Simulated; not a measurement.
# Ga4S4, r2SCAN: a self-consistent calculation at fixed positions

Program: an electronic-structure code (development build), plane waves with its own PAW datasets. The cell is strained, with displaced atoms. It was generated, and needn't be a real material.

## Input

Lengths are in Å, energies in eV and positions fractional. Keys for the starting density, mixing and convergence are left out.

```yaml
crystal:
  lattice:
    - [1.8237, 3.313186, 0.057863]
    - [-1.718621, 3.252519, -0.033631]
    - [0.395582, 0.060487, 15.336652]
  atoms:
    - { symbol: Ga, position: [0.350305, 0.303367, 0.182624] }
    - { symbol: Ga, position: [0.64989, 0.628343, 0.683448] }
    - { symbol: Ga, position: [0.278339, 0.173524, 0.34057] }
    - { symbol: Ga, position: [0.749349, 0.578345, 0.849549] }
    - { symbol: S, position: [0.390584, 0.374111, 0.575836] }
    - { symbol: S, position: [0.729845, 0.564053, 0.11355] }
    - { symbol: S, position: [0.312245, 0.338422, 0.886986] }
    - { symbol: S, position: [0.729663, 0.653033, 0.384324] }
kpoints:
  mp_grid: { grid: [6, 6, 2], shift: [0.5, 0.0, 0.5] }
magnetization:
  spin_polarized: false
scf:
  occupations: { method: gaussian, width: 0.0495 }
  lower_state_search: "off"
hamiltonian:
  pseudopotentials: { kind: paw }
  xc: r2scan
basis:
  ecutwfc: 500
```

## Result

- Free energy: -18784.2875 eV per cell, -2348.0359 eV per atom (its zero depends on the PAW datasets)
- Energy extrapolated to zero smearing: -18784.2864 eV per cell
- Valence electrons: 76
- k-points at the start of the run: 36
- Spin: not polarised

Electrons near each atom are the smooth valence density's integral over a sphere (radii in Å: Ga 1.40, S 1.32). The spheres may overlap, only waves up to 11 Å⁻¹ are summed, and the values aren't ionic charges.

| Atom | Electrons |
|---|---|
| Ga 1 | 12.17 |
| Ga 2 | 11.78 |
| Ga 3 | 13.06 |
| Ga 4 | 12.64 |
| S 5 | 5.10 |
| S 6 | 5.37 |
| S 7 | 5.74 |
| S 8 | 6.04 |

Long-wave Fourier components of the smooth valence density, as the integral over the cell of the density times exp(-iG·r), in electrons:

| h k l | d, Å | Re | Im |
|---|---|---|---|
| 0 0 1 | 15.321 | -0.08 | -1.60 |
| 0 0 2 | 7.660 | -19.6 | 5.13 |
| 0 0 3 | 5.107 | -2.53 | 2.55 |
| 0 0 4 | 3.830 | -28.2 | 3.62 |
| 1 1 0 | 3.281 | -25.3 | -12.2 |
| 1 1 1 | 3.213 | 13.9 | 10.5 |
| 1 1 -1 | 3.204 | -13.6 | -6.26 |
| 1 0 0 | 3.158 | -16.8 | 1.49 |
| 1 0 1 | 3.123 | -20.6 | 3.86 |
| 0 1 0 | 3.072 | -20.9 | -6.75 |
| 0 0 5 | 3.064 | -3.05 | 2.91 |
| 1 0 -1 | 3.063 | 24.3 | 3.43 |
| 0 1 -1 | 3.037 | 13.9 | 11.9 |
| 1 1 2 | 3.023 | 17.5 | -4.00 |

This state isn't known to be the ground state.
